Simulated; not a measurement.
# Ag2Te4Ga2, r2SCAN: a self-consistent calculation at fixed positions

Program: an electronic-structure code (development build), plane waves with its own PAW datasets. The cell is a known structure type with other elements put in, at an estimated volume, with no exact symmetry. It was generated, and needn't be a real material.

## Input

Lengths are in Å, energies in eV and positions fractional. Keys for the starting density, mixing and convergence are left out.

```yaml
crystal:
  lattice:
    - [-0.01670369, 5.98967423, -0.00560924]
    - [6.01627911, -0.01670369, -0.01544742]
    - [3.0151346, 2.9920585, -5.95525962]
  atoms:
    - { symbol: Ag, position: [0.999045, 0.969708, 0.997929] }
    - { symbol: Ag, position: [0.739787, 0.239121, 0.497424] }
    - { symbol: Te, position: [0.435407, 0.439702, 0.70253] }
    - { symbol: Te, position: [0.637448, 0.154775, 0.221799] }
    - { symbol: Te, position: [0.886186, 0.922392, 0.718026] }
    - { symbol: Te, position: [0.138564, 0.662579, 0.232374] }
    - { symbol: Ga, position: [0.45426, 0.461266, 0.036229] }
    - { symbol: Ga, position: [0.274694, 0.804861, 0.479629] }
kpoints:
  mp_grid: { grid: [4, 4, 3], shift: [0.0, 0.0, 0.5] }
magnetization:
  spin_polarized: false
scf:
  occupations: { method: fermi_dirac }
  lower_state_search: "off"
hamiltonian:
  pseudopotentials: { kind: paw }
  xc: r2scan
basis:
  ecutwfc: 500
```

## Result

- Free energy: -50767.7406 eV per cell, -6345.9676 eV per atom (its zero depends on the PAW datasets)
- Energy extrapolated to zero smearing: -50767.7404 eV per cell
- Valence electrons: 128
- k-points at the start of the run: 26
- Spin: not polarised

Electrons near each atom are the smooth valence density's integral over a sphere (radii in Å: Ag 1.40, Te 1.40, Ga 1.40). The spheres may overlap, only waves up to 11 Å⁻¹ are summed, and the values aren't ionic charges.

| Atom | Electrons |
|---|---|
| Ag 1 | 18.37 |
| Ag 2 | 18.46 |
| Te 3 | 14.31 |
| Te 4 | 14.41 |
| Te 5 | 14.39 |
| Te 6 | 14.37 |
| Ga 7 | 12.22 |
| Ga 8 | 12.18 |

Long-wave Fourier components of the smooth valence density, as the integral over the cell of the density times exp(-iG·r), in electrons:

| h k l | d, Å | Re | Im |
|---|---|---|---|
| 0 0 1 | 5.945 | -3.04 | -4.58 |
| 0 1 1 | 5.379 | 1.99 | 7.41 |
| 0 1 0 | 5.357 | 10.1 | -3.74 |
| 1 0 1 | 5.353 | 4.21 | -6.92 |
| 1 0 0 | 5.345 | 0.70 | 5.61 |
| 1 -1 0 | 4.256 | -0.15 | -4.34 |
| 1 1 1 | 4.233 | 1.33 | 11.9 |
| 1 -1 -1 | 3.465 | 43.7 | -41.6 |
| 1 -1 1 | 3.457 | 32.8 | 38.9 |
| 1 1 2 | 3.456 | 44.5 | -38.1 |
| 1 1 0 | 3.440 | 61.2 | 42.0 |
| 0 1 2 | 3.317 | 4.29 | 0.01 |
| 1 0 2 | 3.308 | 5.65 | 6.63 |
| 1 0 -1 | 3.302 | 12.1 | -7.42 |

This state isn't known to be the ground state.
